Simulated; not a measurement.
# H2Al4O8, a composed functional: a self-consistent calculation at fixed positions

Program: an electronic-structure code (development build), plane waves with its own PAW datasets. The cell is a known structure type with other elements put in, then strained and with its atoms displaced. It was generated, and needn't be a real material.

## Input

Lengths are in Å, energies in eV and positions fractional. Keys for the starting density, mixing and convergence are left out.

```yaml
crystal:
  lattice:
    - [0.004045, 4.025805, 3.997117]
    - [4.024397, -0.026174, 4.027337]
    - [4.024105, 4.055732, -0.025882]
  atoms:
    - { symbol: H, position: [0.119725, 0.129374, 0.128165] }
    - { symbol: H, position: [0.862051, 0.859713, 0.879624] }
    - { symbol: Al, position: [0.510574, 0.503086, 0.503882] }
    - { symbol: Al, position: [0.996401, 0.49233, 0.493803] }
    - { symbol: Al, position: [0.495007, 0.494038, 0.998511] }
    - { symbol: Al, position: [0.489191, 0.003578, 0.486447] }
    - { symbol: O, position: [0.232203, 0.279449, 0.246649] }
    - { symbol: O, position: [0.275854, 0.735995, 0.741493] }
    - { symbol: O, position: [0.296954, 0.247958, 0.724656] }
    - { symbol: O, position: [0.715765, 0.291007, 0.747153] }
    - { symbol: O, position: [0.720689, 0.260867, 0.247243] }
    - { symbol: O, position: [0.754063, 0.738817, 0.716009] }
    - { symbol: O, position: [0.233386, 0.687962, 0.259082] }
    - { symbol: O, position: [0.736818, 0.711662, 0.288177] }
kpoints:
  mp_grid: { grid: [4, 4, 4], shift: [0.0, 0.5, 0.5] }
magnetization:
  spin_polarized: false
scf:
  occupations: { method: fermi_dirac }
  lower_state_search: "off"
hamiltonian:
  pseudopotentials: { kind: paw }
  xc: { exchange: { b88: 0.4, rpw86: 0.6 }, correlation: vwn5 }
basis:
  ecutwfc: 420
```

## Result

- Free energy: -6905.5303 eV per cell, -493.2522 eV per atom (its zero depends on the PAW datasets)
- Energy extrapolated to zero smearing: -6905.3800 eV per cell
- Valence electrons: 62
- k-points at the start of the run: 32
- Spin: not polarised

Electrons near each atom are the smooth valence density's integral over a sphere (radii in Å: H 0.66, Al 1.40, O 0.95). The spheres may overlap, only waves up to 11 Å⁻¹ are summed, and the values aren't ionic charges.

| Atom | Electrons |
|---|---|
| H 1 | 0.34 |
| H 2 | 0.33 |
| Al 3 | 4.06 |
| Al 4 | 4.07 |
| Al 5 | 3.83 |
| Al 6 | 3.16 |
| O 7 | 5.76 |
| O 8 | 5.76 |
| O 9 | 5.68 |
| O 10 | 5.83 |
| O 11 | 5.71 |
| O 12 | 5.70 |
| O 13 | 5.79 |
| O 14 | 5.83 |

Long-wave Fourier components of the smooth valence density, as its integral over the cell times exp(-iG·r), in electrons:

| h k l | d, Å | Re | Im |
|---|---|---|---|
| 0 1 0 | 4.679 | -8.71 | -0.37 |
| 0 0 1 | 4.679 | -5.48 | -0.18 |
| 1 1 1 | 4.639 | 5.39 | 1.33 |
| 1 0 0 | 4.633 | -5.41 | 0.21 |
| 1 0 1 | 4.054 | 0.00 | -4.27 |
| 1 1 0 | 4.025 | -0.23 | 2.26 |
| 0 1 1 | 4.022 | -0.20 | 0.21 |
| 0 1 -1 | 2.876 | 1.84 | -3.83 |
| 1 1 2 | 2.857 | -1.04 | -1.32 |
| 1 -1 0 | 2.854 | 1.30 | -1.99 |
| 1 2 1 | 2.847 | -2.52 | 0.65 |
| 1 0 -1 | 2.844 | 1.40 | 1.73 |
| 2 1 1 | 2.837 | -0.16 | -0.50 |
| 1 0 2 | 2.451 | 0.69 | 0.85 |

This state isn't known to be the ground state.
